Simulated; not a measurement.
# P2Ir3Pd, revPBE: a self-consistent calculation at fixed positions

Program: an electronic-structure code (development build), plane waves with its own PAW datasets. The cell is a crystal's, with a point defect. It was generated, and needn't be a real material.

## Input

Lengths are in Å, energies in eV and positions fractional. Keys for the starting density, mixing and convergence are left out.

```yaml
crystal:
  lattice:
    - [-2.823337, 0.008423, 2.819063]
    - [2.8026, 0.027411, 2.798325]
    - [0.018988, 5.646068, 0.035834]
  atoms:
    - { symbol: P, position: [0.940514, 0.035977, 0.042017] }
    - { symbol: P, position: [0.500809, 0.564918, 0.485823] }
    - { symbol: Ir, position: [0.968309, 0.466312, 0.301641] }
    - { symbol: Pd, position: [0.469825, 0.015402, 0.681277] }
    - { symbol: Ir, position: [0.976583, 0.487303, 0.740862] }
    - { symbol: Ir, position: [0.474932, 0.980319, 0.24929] }
kpoints:
  mp_grid: { grid: [5, 5, 3], shift: [0.0, 0.5, 0.0] }
magnetization:
  spin_polarized: false
scf:
  occupations: { method: methfessel_paxton, width: 0.0331 }
  lower_state_search: "off"
hamiltonian:
  pseudopotentials: { kind: paw }
  xc: revpbe
basis:
  ecutwfc: 420
```

## Result

- Free energy: -44328.4578 eV per cell, -7388.0763 eV per atom (its zero depends on the PAW datasets)
- Energy extrapolated to zero smearing: -44328.4578 eV per cell
- Valence electrons: 79
- k-points at the start of the run: 38
- Spin: not polarised

Electrons near each atom are the smooth valence density's integral over a sphere (radii in Å: P 1.39, Ir 1.40, Pd 1.40). The spheres may overlap, only waves up to 11 Å⁻¹ are summed, and the values aren't ionic charges.

| Atom | Electrons |
|---|---|
| P 1 | 5.33 |
| P 2 | 6.44 |
| Ir 3 | 16.53 |
| Pd 4 | 17.78 |
| Ir 5 | 16.14 |
| Ir 6 | 16.59 |

Long-wave Fourier components of the smooth valence density, as its integral over the cell times exp(-iG·r), in electrons:

| h k l | d, Å | Re | Im |
|---|---|---|---|
| 0 0 1 | 5.646 | -12.1 | -0.66 |
| 1 0 0 | 3.990 | -1.67 | 0.78 |
| 0 1 0 | 3.960 | 1.79 | -2.90 |
| 1 0 1 | 3.265 | 6.02 | 0.83 |
| 0 1 1 | 3.263 | 3.69 | -0.54 |
| 1 0 -1 | 3.252 | 3.80 | 0.96 |
| 0 1 -1 | 3.221 | 1.42 | 0.59 |
| 0 0 2 | 2.823 | -30.4 | -4.45 |
| 1 -1 0 | 2.813 | -35.9 | -2.38 |
| 1 1 0 | 2.808 | -34.6 | -9.95 |
| 1 1 1 | 2.527 | 4.37 | -0.17 |
| 1 -1 -1 | 2.525 | 3.78 | 2.51 |
| 1 -1 1 | 2.511 | 10.0 | 0.15 |
| 1 1 -1 | 2.502 | 9.65 | 4.43 |

This state isn't known to be the ground state.
